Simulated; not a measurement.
# Ca2H2Br2, a composed functional: a self-consistent calculation at fixed positions

Program: an electronic-structure code (development build), plane waves with its own PAW datasets. The cell is a known structure type with other elements put in, at an estimated volume. It was generated, and needn't be a real material.

## Input

Lengths are in Å, energies in eV and positions fractional. Keys for the starting density, mixing and convergence are left out.

```yaml
crystal:
  lattice:
    - [4.17213, 0.0, 0.0]
    - [0.0, 4.17213, 0.0]
    - [0.0, 0.0, 7.149701]
  atoms:
    - { symbol: Ca, position: [0.0, 0.5, 0.155] }
    - { symbol: Ca, position: [0.5, 0.0, 0.845] }
    - { symbol: H, position: [0.0, 0.0, 0.0] }
    - { symbol: H, position: [0.5, 0.5, 0.0] }
    - { symbol: Br, position: [0.0, 0.5, 0.68] }
    - { symbol: Br, position: [0.5, 0.0, 0.32] }
kpoints:
  mp_grid: { grid: [3, 3, 2], shift: [0, 0, 0] }
magnetization:
  spin_polarized: false
scf:
  occupations: { method: gaussian, width: 0.0224 }
hamiltonian:
  pseudopotentials: { kind: paw }
  xc:
    exchange: pbe
    correlation: pbe
    exx: [{ coeff: 0.26, omega: 1.132 }, { coeff: 0.11 }]
basis:
  ecutwfc: 420
```

## Result

The hybrid ran on the mesh above. Its free energy and density were then corrected to a 4×4×3 mesh, by adding the change that a PBE run showed between the two meshes.

- Free energy: -9244.3386 eV per cell, -1540.7231 eV per atom (its zero depends on the PAW datasets)
- Valence electrons: 36
- k-points at the start of the run: 6
- Spin: not polarised

Electrons near each atom are the smooth valence density's integral over a sphere (radii in Å: Ca 1.40, H 0.66, Br 1.40). The spheres may overlap, only waves up to 11 Å⁻¹ are summed, and the values aren't ionic charges.

| Atom | Electrons |
|---|---|
| Ca 1 | 8.33 |
| Ca 2 | 8.33 |
| H 3 | 0.67 |
| H 4 | 0.67 |
| Br 5 | 6.11 |
| Br 6 | 6.11 |

Long-wave Fourier components of the smooth valence density, as its integral over the cell times exp(-iG·r), in electrons:

| h k l | d, Å | Re | Im |
|---|---|---|---|
| 0 0 1 | 7.150 | 6.60 | 0.00 |
| 0 1 1 | 3.603 | 0.00 | 3.51 |
| 0 1 -1 | 3.603 | 0.00 | -3.51 |
| 1 0 1 | 3.603 | 0.00 | -3.51 |
| 1 0 -1 | 3.603 | 0.00 | 3.51 |
| 0 0 2 | 3.575 | -7.61 | 0.00 |
| 1 1 0 | 2.950 | -14.9 | 0.00 |
| 1 -1 0 | 2.950 | -14.9 | 0.00 |
| 1 1 1 | 2.727 | -2.32 | 0.00 |
| 1 1 -1 | 2.727 | -2.32 | 0.00 |
| 1 -1 1 | 2.727 | -2.32 | 0.00 |
| 1 -1 -1 | 2.727 | -2.32 | 0.00 |
| 0 1 2 | 2.715 | 0.00 | 13.2 |
| 0 1 -2 | 2.715 | 0.00 | -13.2 |

This state isn't known to be the ground state.
